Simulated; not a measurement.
# Zn2Sn2Ba2, a composed functional: a self-consistent calculation at fixed positions

Program: an electronic-structure code (development build), plane waves with its own PAW datasets. The cell is a known structure type with other elements put in, then strained and with its atoms displaced. It was generated, and needn't be a real material.

## Input

Lengths are in Å, energies in eV and positions fractional. Keys for the starting density, mixing and convergence are left out.

```yaml
crystal:
  lattice:
    - [4.776707, 0.030695, 0.033216]
    - [-2.361771, 4.133067, -0.03492]
    - [0.067262, -0.042819, 9.813418]
  atoms:
    - { symbol: Zn, position: [0.334406, 0.674991, 0.75816] }
    - { symbol: Zn, position: [0.648851, 0.353249, 0.262126] }
    - { symbol: Sn, position: [0.345765, 0.657426, 0.241156] }
    - { symbol: Sn, position: [0.654811, 0.3027, 0.743474] }
    - { symbol: Ba, position: [0.962557, 0.961246, 0.000866] }
    - { symbol: Ba, position: [0.008114, 0.974899, 0.511573] }
kpoints:
  mp_grid: { grid: [4, 4, 2], shift: [0.5, 0.0, 0.5] }
magnetization:
  spin_polarized: false
scf:
  occupations: { method: fermi_dirac, width: 0.0256 }
  lower_state_search: "off"
hamiltonian:
  pseudopotentials: { kind: paw }
  xc: { exchange: r2scan, correlation: pbe }
basis:
  ecutwfc: 500
```

## Result

- Free energy: -30657.8502 eV per cell, -5109.6417 eV per atom (its zero depends on the PAW datasets)
- Energy extrapolated to zero smearing: -30657.8502 eV per cell
- Valence electrons: 72
- k-points at the start of the run: 16
- Spin: not polarised

Electrons near each atom are the smooth valence density's integral over a sphere (radii in Å: Zn 1.40, Sn 1.40, Ba 1.40). The spheres may overlap, only waves up to 11 Å⁻¹ are summed, and the values aren't ionic charges.

| Atom | Electrons |
|---|---|
| Zn 1 | 11.15 |
| Zn 2 | 11.16 |
| Sn 3 | 12.31 |
| Sn 4 | 12.32 |
| Ba 5 | 7.34 |
| Ba 6 | 7.35 |

Long-wave Fourier components of the smooth valence density, as the integral over the cell of the density times exp(-iG·r), in electrons:

| h k l | d, Å | Re | Im |
|---|---|---|---|
| 0 0 1 | 9.812 | -0.07 | 0.60 |
| 0 0 2 | 4.906 | -30.4 | -0.53 |
| 1 0 0 | 4.162 | -11.9 | 0.45 |
| 0 1 0 | 4.148 | -8.94 | 1.90 |
| 1 -1 0 | 4.116 | -7.59 | -0.99 |
| 1 0 1 | 3.842 | -0.56 | 0.75 |
| 0 1 -1 | 3.833 | -1.65 | -1.66 |
| 1 0 -1 | 3.821 | 0.49 | -1.59 |
| 1 -1 1 | 3.818 | 0.22 | -1.36 |
| 0 1 1 | 3.808 | 1.55 | 6.21 |
| 1 -1 -1 | 3.774 | 0.05 | 7.15 |
| 0 0 3 | 3.271 | 0.37 | 0.61 |
| 1 0 2 | 3.186 | 26.0 | 0.33 |
| 0 1 -2 | 3.182 | 23.5 | 2.61 |

This state isn't known to be the ground state.
